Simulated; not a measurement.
# Eu2In4As4, PBE: a self-consistent calculation at fixed positions

Program: an electronic-structure code (development build), plane waves with its own PAW datasets. The cell is a known structure type with other elements put in, then strained and with its atoms displaced. It was generated, and needn't be a real material.

## Input

Lengths are in Å, energies in eV and positions fractional. Keys for the starting density, mixing and convergence are left out.

```yaml
crystal:
  lattice:
    - [4.176682, -0.111525, 0.102543]
    - [-2.184925, 3.601788, -0.106574]
    - [0.441902, -0.275193, 17.426362]
  atoms:
    - { symbol: Eu, position: [0.016567, 0.026872, 0.993673] }
    - { symbol: Eu, position: [0.003027, 0.021688, 0.496556] }
    - { symbol: In, position: [0.631491, 0.362114, 0.163282] }
    - { symbol: In, position: [0.367391, 0.720036, 0.672957] }
    - { symbol: In, position: [0.731196, 0.309978, 0.330815] }
    - { symbol: In, position: [0.223666, 0.614043, 0.817697] }
    - { symbol: As, position: [0.402284, 0.693596, 0.103522] }
    - { symbol: As, position: [0.683454, 0.323536, 0.619484] }
    - { symbol: As, position: [0.325526, 0.683589, 0.413971] }
    - { symbol: As, position: [0.59268, 0.252414, 0.8921] }
kpoints:
  mp_grid: { grid: [5, 5, 1], shift: [0.5, 0.0, 0.5] }
magnetization:
  spin_polarized: false
scf:
  occupations: { method: fermi_dirac }
  lower_state_search: "off"
hamiltonian:
  pseudopotentials: { kind: paw }
  xc: pbe
basis:
  ecutwfc: 420
```

## Result

- Free energy: -59339.3249 eV per cell, -5933.9325 eV per atom (its zero depends on the PAW datasets)
- Energy extrapolated to zero smearing: -59338.4649 eV per cell
- Valence electrons: 146
- k-points at the start of the run: 13
- Spin: not polarised

Electrons near each atom are the smooth valence density's integral over a sphere (radii in Å: Eu 1.40, In 1.40, As 1.40). The spheres may overlap, only waves up to 11 Å⁻¹ are summed, and the values aren't ionic charges.

| Atom | Electrons |
|---|---|
| Eu 1 | 14.84 |
| Eu 2 | 14.86 |
| In 3 | 11.56 |
| In 4 | 11.73 |
| In 5 | 11.44 |
| In 6 | 11.60 |
| As 7 | 14.31 |
| As 8 | 14.30 |
| As 9 | 14.30 |
| As 10 | 14.28 |

Long-wave Fourier components of the smooth valence density, as the integral over the cell of the density times exp(-iG·r), in electrons:

| h k l | d, Å | Re | Im |
|---|---|---|---|
| 0 0 1 | 17.405 | -0.48 | 3.95 |
| 0 0 2 | 8.702 | 19.0 | -0.82 |
| 0 0 3 | 5.801 | -1.51 | -7.30 |
| 0 0 4 | 4.351 | -30.1 | 9.12 |
| 1 -1 0 | 3.678 | -21.9 | 3.30 |
| 1 -1 1 | 3.642 | 8.04 | -10.2 |
| 1 -1 -1 | 3.557 | 6.36 | 2.38 |
| 0 1 0 | 3.541 | -8.68 | -4.33 |
| 1 0 0 | 3.512 | -17.4 | -1.35 |
| 0 1 -1 | 3.490 | 0.65 | -4.78 |
| 0 0 5 | 3.481 | -2.62 | -7.71 |
| 1 -1 2 | 3.461 | 28.1 | -2.01 |
| 1 0 1 | 3.461 | 0.16 | -0.19 |
| 0 1 1 | 3.450 | 1.37 | -1.71 |

This state isn't known to be the ground state. Spin polarisation was switched off, and a magnetic state may lie much lower.
